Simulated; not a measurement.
# Te2Ti2InPSc2, a composed functional: a self-consistent calculation at fixed positions

Program: an electronic-structure code (development build), plane waves with its own PAW datasets. The cell is a stack of two films. It was generated, and needn't be a real material.

## Input

Lengths are in Å, energies in eV and positions fractional. Keys for the starting density, mixing and convergence are left out.

```yaml
crystal:
  lattice:
    - [3.654646, 0.001475, 0.008304]
    - [-0.97438, 7.255692, -0.005646]
    - [0.017015, -0.003537, 7.49319]
  atoms:
    - { symbol: Te, position: [0.607011, 0.426967, 0.294502] }
    - { symbol: Te, position: [0.780815, 0.798541, 0.093631] }
    - { symbol: Ti, position: [0.964405, 0.15653, 0.268543] }
    - { symbol: Ti, position: [0.237114, 0.69697, 0.322315] }
    - { symbol: In, position: [0.418646, 0.921378, 0.618102] }
    - { symbol: P, position: [0.403374, 0.421238, 0.605006] }
    - { symbol: Sc, position: [0.88134, 0.640952, 0.816517] }
    - { symbol: Sc, position: [0.868811, 0.203879, 0.817783] }
kpoints:
  mp_grid: { grid: [5, 3, 3], shift: [0.0, 0.0, 0.0] }
magnetization:
  spin_polarized: false
scf:
  occupations: { method: methfessel_paxton, width: 0.1409 }
  lower_state_search: "off"
hamiltonian:
  pseudopotentials: { kind: paw }
  xc: { exchange: r2scan, correlation: pbe }
basis:
  ecutwfc: 500
```

## Result

- Free energy: -29648.1019 eV per cell, -3706.0127 eV per atom (its zero depends on the PAW datasets)
- Energy extrapolated to zero smearing: -29648.1025 eV per cell
- Valence electrons: 96
- k-points at the start of the run: 23
- Spin: not polarised

Electrons near each atom are the smooth valence density's integral over a sphere (radii in Å: Te 1.40, Ti 1.40, In 1.40, P 1.39, Sc 1.40). The spheres may overlap, only waves up to 11 Å⁻¹ are summed, and the values aren't ionic charges.

| Atom | Electrons |
|---|---|
| Te 1 | 14.45 |
| Te 2 | 14.48 |
| Ti 3 | 10.61 |
| Ti 4 | 10.98 |
| In 5 | 11.51 |
| P 6 | 4.56 |
| Sc 7 | 9.59 |
| Sc 8 | 9.28 |

Long-wave Fourier components of the smooth valence density, as its integral over the cell times exp(-iG·r), in electrons:

| h k l | d, Å | Re | Im |
|---|---|---|---|
| 0 0 1 | 7.493 | -2.01 | -14.0 |
| 0 1 0 | 7.256 | -2.88 | 10.3 |
| 0 1 -1 | 5.215 | 1.00 | -2.32 |
| 0 1 1 | 5.210 | 2.41 | 13.8 |
| 0 0 2 | 3.747 | -26.9 | 3.47 |
| 0 2 0 | 3.628 | -13.3 | 0.65 |
| 1 0 0 | 3.622 | 2.75 | 15.4 |
| 1 -1 0 | 3.428 | 0.53 | 0.32 |
| 0 1 -2 | 3.330 | -2.59 | 25.9 |
| 0 1 2 | 3.328 | 18.9 | -5.48 |
| 1 0 1 | 3.267 | 14.3 | 18.7 |
| 0 2 -1 | 3.267 | -15.8 | -9.78 |
| 0 2 1 | 3.264 | -9.52 | -0.40 |
| 1 0 -1 | 3.256 | 12.1 | 16.2 |

This state isn't known to be the ground state.
